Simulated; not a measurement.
# NdBaFe2O5, r2SCAN: a self-consistent calculation at fixed positions

Program: an electronic-structure code (development build), plane waves with its own PAW datasets. The cell is a slab in vacuum. It was generated, and needn't be a real material.

## Input

Lengths are in Å, energies in eV and positions fractional. Keys for the starting density, mixing and convergence are left out.

```yaml
crystal:
  lattice:
    - [7.531074, 0.0, 0.0]
    - [0.03355, 3.92468, 0.0]
    - [0.0, 0.0, 19.01326503]
  atoms:
    - { symbol: Nd, position: [0.506741, 0.023474, 0.44944229] }
    - { symbol: Ba, position: [0.010651, 0.980952, 0.44742834] }
    - { symbol: Fe, position: [0.232697, 0.524159, 0.54190903] }
    - { symbol: Fe, position: [0.738515, 0.494524, 0.54895702] }
    - { symbol: O, position: [0.991504, 0.505612, 0.55000696] }
    - { symbol: O, position: [0.287885, 0.502839, 0.44924983] }
    - { symbol: O, position: [0.696734, 0.510429, 0.44705631] }
    - { symbol: O, position: [0.306677, 0.012441, 0.5529437] }
    - { symbol: O, position: [0.695052, 0.975615, 0.54865888] }
kpoints:
  mp_grid: { grid: [3, 5, 1], shift: [0.0, 0.5, 0.0] }
magnetization:
  spin_polarized: false
scf:
  occupations: { method: cold, width: 0.0708 }
  lower_state_search: standard
hamiltonian:
  pseudopotentials: { kind: paw }
  xc: r2scan
efield:
  axis: 3
  dipole_correction: true
basis:
  ecutwfc: 500
```

## Result

- Free energy: -25121.9342 eV per cell, -2791.3260 eV per atom (its zero depends on the PAW datasets)
- Energy extrapolated to zero smearing: -25121.9336 eV per cell
- Valence electrons: 86
- k-points at the start of the run: 8
- Spin: not polarised

Electrons near each atom are the smooth valence density's integral over a sphere (radii in Å: Nd 1.40, Ba 1.40, Fe 1.40, O 0.95). The spheres may overlap, only waves up to 11 Å⁻¹ are summed, and the values aren't ionic charges.

| Atom | Electrons |
|---|---|
| Nd 1 | 11.51 |
| Ba 2 | 7.37 |
| Fe 3 | 16.27 |
| Fe 4 | 15.92 |
| O 5 | 5.67 |
| O 6 | 5.69 |
| O 7 | 5.64 |
| O 8 | 5.57 |
| O 9 | 5.63 |

Long-wave Fourier components of the smooth valence density, as the integral over the cell of the density times exp(-iG·r), in electrons:

| h k l | d, Å | Re | Im |
|---|---|---|---|
| 0 0 1 | 19.013 | -80.9 | 3.43 |
| 0 0 2 | 9.507 | 66.6 | -7.09 |
| 1 0 0 | 7.531 | -4.90 | 0.16 |
| 1 0 1 | 7.002 | 4.04 | 2.84 |
| 1 0 -1 | 7.002 | 5.18 | -2.86 |
| 0 0 3 | 6.338 | -46.3 | 10.8 |
| 1 0 2 | 5.903 | -2.76 | -5.75 |
| 1 0 -2 | 5.903 | -4.78 | 4.92 |
| 1 0 3 | 4.849 | 1.30 | 8.17 |
| 1 0 -3 | 4.849 | 3.76 | -6.11 |
| 0 0 4 | 4.753 | 23.6 | -14.0 |
| 1 0 4 | 4.020 | 0.11 | -9.78 |
| 1 0 -4 | 4.020 | -2.26 | 6.37 |
| 0 1 0 | 3.925 | -17.1 | 1.83 |

This state isn't known to be the ground state. Spin polarisation was switched off, and a magnetic state may lie much lower.
